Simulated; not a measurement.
# BaMoP2O8, r2SCAN: a self-consistent calculation at fixed positions

Program: an electronic-structure code (development build), plane waves with its own PAW datasets. The cell is strained, with displaced atoms. It was generated, and needn't be a real material.

## Input

Lengths are in Å, energies in eV and positions fractional. Keys for the starting density, mixing and convergence are left out.

```yaml
crystal:
  lattice:
    - [4.299464, 2.5658, 0.099845]
    - [4.287596, -2.547329, 0.091351]
    - [0.499492, -0.011076, -7.537746]
  atoms:
    - { symbol: Ba, position: [0.983847, 0.026749, 0.003287] }
    - { symbol: Mo, position: [0.975129, 0.000804, 0.48833] }
    - { symbol: P, position: [0.622031, 0.620814, 0.708345] }
    - { symbol: P, position: [0.3458, 0.393222, 0.296895] }
    - { symbol: O, position: [0.259627, 0.764861, 0.682853] }
    - { symbol: O, position: [0.240747, 0.707294, 0.3148] }
    - { symbol: O, position: [0.742674, 0.247567, 0.30346] }
    - { symbol: O, position: [0.759451, 0.279753, 0.697009] }
    - { symbol: O, position: [0.77818, 0.738104, 0.562122] }
    - { symbol: O, position: [0.249041, 0.212891, 0.444827] }
    - { symbol: O, position: [0.666631, 0.688916, 0.880466] }
    - { symbol: O, position: [0.316759, 0.305052, 0.116427] }
kpoints:
  mp_grid: { grid: [4, 4, 3], shift: [0.0, 0.5, 0.5] }
magnetization:
  spin_polarized: false
scf:
  occupations: { method: cold, width: 0.0287 }
  lower_state_search: "off"
hamiltonian:
  pseudopotentials: { kind: paw }
  xc: r2scan
basis:
  ecutwfc: 500
```

## Result

- Free energy: -17005.8737 eV per cell, -1417.1561 eV per atom (its zero depends on the PAW datasets)
- Energy extrapolated to zero smearing: -17005.8734 eV per cell
- Valence electrons: 82
- k-points at the start of the run: 24
- Spin: not polarised

Electrons near each atom are the smooth valence density's integral over a sphere (radii in Å: Ba 1.40, Mo 1.40, P 1.39, O 0.95). The spheres may overlap, only waves up to 11 Å⁻¹ are summed, and the values aren't ionic charges.

| Atom | Electrons |
|---|---|
| Ba 1 | 7.34 |
| Mo 2 | 13.23 |
| P 3 | 10.12 |
| P 4 | 9.62 |
| O 5 | 5.91 |
| O 6 | 6.15 |
| O 7 | 5.88 |
| O 8 | 6.02 |
| O 9 | 5.90 |
| O 10 | 5.85 |
| O 11 | 6.05 |
| O 12 | 5.95 |

Long-wave Fourier components of the smooth valence density, as the integral over the cell of the density times exp(-iG·r), in electrons:

| h k l | d, Å | Re | Im |
|---|---|---|---|
| 0 0 1 | 7.547 | -17.2 | -0.66 |
| 1 0 0 | 4.401 | 8.25 | 1.45 |
| 0 1 0 | 4.383 | 6.73 | -0.90 |
| 1 1 0 | 4.290 | 18.2 | -0.22 |
| 1 0 1 | 3.835 | -20.9 | -1.32 |
| 0 1 1 | 3.833 | -19.5 | -2.30 |
| 1 1 1 | 3.802 | 5.53 | -1.85 |
| 0 0 2 | 3.773 | 3.67 | 0.85 |
| 1 0 -1 | 3.770 | 5.32 | 1.08 |
| 0 1 -1 | 3.750 | 6.80 | -0.90 |
| 1 1 -1 | 3.661 | -19.2 | -1.03 |
| 1 1 2 | 2.897 | -5.55 | 2.17 |
| 0 1 2 | 2.896 | 12.1 | 0.97 |
| 1 0 2 | 2.893 | 10.8 | 0.30 |

This state isn't known to be the ground state.
